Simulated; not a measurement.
# BaEr2NiO5, BLYP: a self-consistent calculation at fixed positions

Program: an electronic-structure code (development build), plane waves with its own PAW datasets. The cell is a known structure type with other elements put in, then strained and with its atoms displaced. It was generated, and needn't be a real material.

## Input

Lengths are in Å, energies in eV and positions fractional. Keys for the starting density, mixing and convergence are left out.

```yaml
crystal:
  lattice:
    - [0.071647, 5.709593, 0.065633]
    - [3.714409, 0.046365, 0.043072]
    - [1.827157, 2.813023, -5.549685]
  atoms:
    - { symbol: Ba, position: [0.020085, 0.920208, 0.004904] }
    - { symbol: Er, position: [0.738531, 0.210775, 0.599611] }
    - { symbol: Er, position: [0.301719, 0.743551, 0.44223] }
    - { symbol: Ni, position: [0.503077, 0.508439, 0.976122] }
    - { symbol: O, position: [0.503006, 0.935938, 0.000392] }
    - { symbol: O, position: [0.122082, 0.371989, 0.3122] }
    - { symbol: O, position: [0.615387, 0.340192, 0.276524] }
    - { symbol: O, position: [0.882159, 0.705152, 0.698427] }
    - { symbol: O, position: [0.411879, 0.657191, 0.731003] }
kpoints:
  mp_grid: { grid: [4, 5, 3], shift: [0.0, 0.5, 0.0] }
magnetization:
  spin_polarized: false
scf:
  occupations: { method: fermi_dirac, width: 0.0176 }
  lower_state_search: "off"
hamiltonian:
  pseudopotentials: { kind: paw }
  xc: blyp
basis:
  ecutwfc: 420
```

## Result

- Free energy: -38888.3263 eV per cell, -4320.9251 eV per atom (its zero depends on the PAW datasets)
- Energy extrapolated to zero smearing: -38888.2988 eV per cell
- Valence electrons: 102
- k-points at the start of the run: 31
- Spin: not polarised

Electrons near each atom are the smooth valence density's integral over a sphere (radii in Å: Ba 1.40, Er 1.40, Ni 1.38, O 0.95). The spheres may overlap, only waves up to 11 Å⁻¹ are summed, and the values aren't ionic charges.

| Atom | Electrons |
|---|---|
| Ba 1 | 7.46 |
| Er 2 | 20.35 |
| Er 3 | 20.19 |
| Ni 4 | 18.87 |
| O 5 | 5.86 |
| O 6 | 5.69 |
| O 7 | 5.62 |
| O 8 | 5.75 |
| O 9 | 5.76 |

Long-wave Fourier components of the smooth valence density, as its integral over the cell times exp(-iG·r), in electrons:

| h k l | d, Å | Re | Im |
|---|---|---|---|
| 0 0 1 | 5.602 | -9.93 | 6.67 |
| 1 0 0 | 5.133 | -23.1 | 1.20 |
| 1 0 1 | 5.039 | -27.5 | -0.63 |
| 0 1 0 | 3.549 | -12.9 | 6.48 |
| 0 1 1 | 3.500 | -7.22 | 4.54 |
| 1 0 -1 | 3.158 | 3.90 | 2.50 |
| 1 1 1 | 3.148 | -13.9 | 3.64 |
| 1 0 2 | 3.093 | 10.0 | -13.1 |
| 1 -1 0 | 3.078 | -14.7 | 8.56 |
| 2 0 1 | 2.854 | 29.3 | -7.88 |
| 0 0 2 | 2.801 | 19.7 | 0.53 |
| 1 1 0 | 2.782 | 38.3 | 0.49 |
| 1 1 2 | 2.708 | 30.6 | -4.34 |
| 1 -1 1 | 2.705 | 32.8 | -5.04 |

This state isn't known to be the ground state.
